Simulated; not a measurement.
# Mn2Ba2Ge2, PBE: a self-consistent calculation at fixed positions

Program: an electronic-structure code (development build), plane waves with its own PAW datasets. The cell is disordered. It was generated, and needn't be a real material.

## Input

Lengths are in Å, energies in eV and positions fractional. Keys for the starting density, mixing and convergence are left out.

```yaml
crystal:
  lattice:
    - [5.014575, 0.434449, 0.338412]
    - [0.477333, 5.357998, 1.017962]
    - [-0.617462, -1.227157, 6.03128]
  atoms:
    - { symbol: Mn, position: [0.708977, 0.182667, 0.674072] }
    - { symbol: Mn, position: [0.845268, 0.574809, 0.91735] }
    - { symbol: Ba, position: [0.286495, 0.809025, 0.700238] }
    - { symbol: Ba, position: [0.164065, 0.153547, 0.210412] }
    - { symbol: Ge, position: [0.438232, 0.605426, 0.169329] }
    - { symbol: Ge, position: [0.772553, 0.794117, 0.405885] }
kpoints:
  mp_grid: { grid: [4, 4, 3], shift: [0.5, 0.0, 0.0] }
magnetization:
  spin_polarized: false
scf:
  occupations: { method: fermi_dirac }
  lower_state_search: "off"
hamiltonian:
  pseudopotentials: { kind: paw }
  xc: pbe
basis:
  ecutwfc: 420
```

## Result

- Free energy: -28281.1694 eV per cell, -4713.5282 eV per atom (its zero depends on the PAW datasets)
- Energy extrapolated to zero smearing: -28280.9317 eV per cell
- Valence electrons: 78
- k-points at the start of the run: 24
- Spin: not polarised

Electrons near each atom are the smooth valence density's integral over a sphere (radii in Å: Mn 1.40, Ba 1.40, Ge 1.40). The spheres may overlap, only waves up to 11 Å⁻¹ are summed, and the values aren't ionic charges.

| Atom | Electrons |
|---|---|
| Mn 1 | 14.00 |
| Mn 2 | 14.08 |
| Ba 3 | 7.51 |
| Ba 4 | 7.43 |
| Ge 5 | 12.90 |
| Ge 6 | 12.84 |

Long-wave Fourier components of the smooth valence density, as its integral over the cell times exp(-iG·r), in electrons:

| h k l | d, Å | Re | Im |
|---|---|---|---|
| 0 0 1 | 6.177 | 0.76 | 0.69 |
| 0 1 0 | 5.381 | -6.34 | 14.0 |
| 1 0 0 | 4.954 | -3.59 | 18.8 |
| 0 1 -1 | 4.083 | -28.6 | -2.41 |
| 0 1 1 | 4.033 | -8.14 | 5.58 |
| 1 1 0 | 4.030 | 1.61 | -4.45 |
| 1 0 -1 | 3.958 | 14.2 | -12.5 |
| 1 0 1 | 3.777 | -10.2 | -2.12 |
| 1 1 -1 | 3.452 | 3.84 | -17.5 |
| 1 -1 0 | 3.352 | 2.94 | 0.43 |
| 1 1 1 | 3.303 | -6.09 | -8.61 |
| 0 0 2 | 3.089 | -8.28 | -2.56 |
| 1 -1 -1 | 2.977 | -11.9 | 18.9 |
| 1 -1 1 | 2.917 | 11.3 | -31.4 |

This state isn't known to be the ground state.
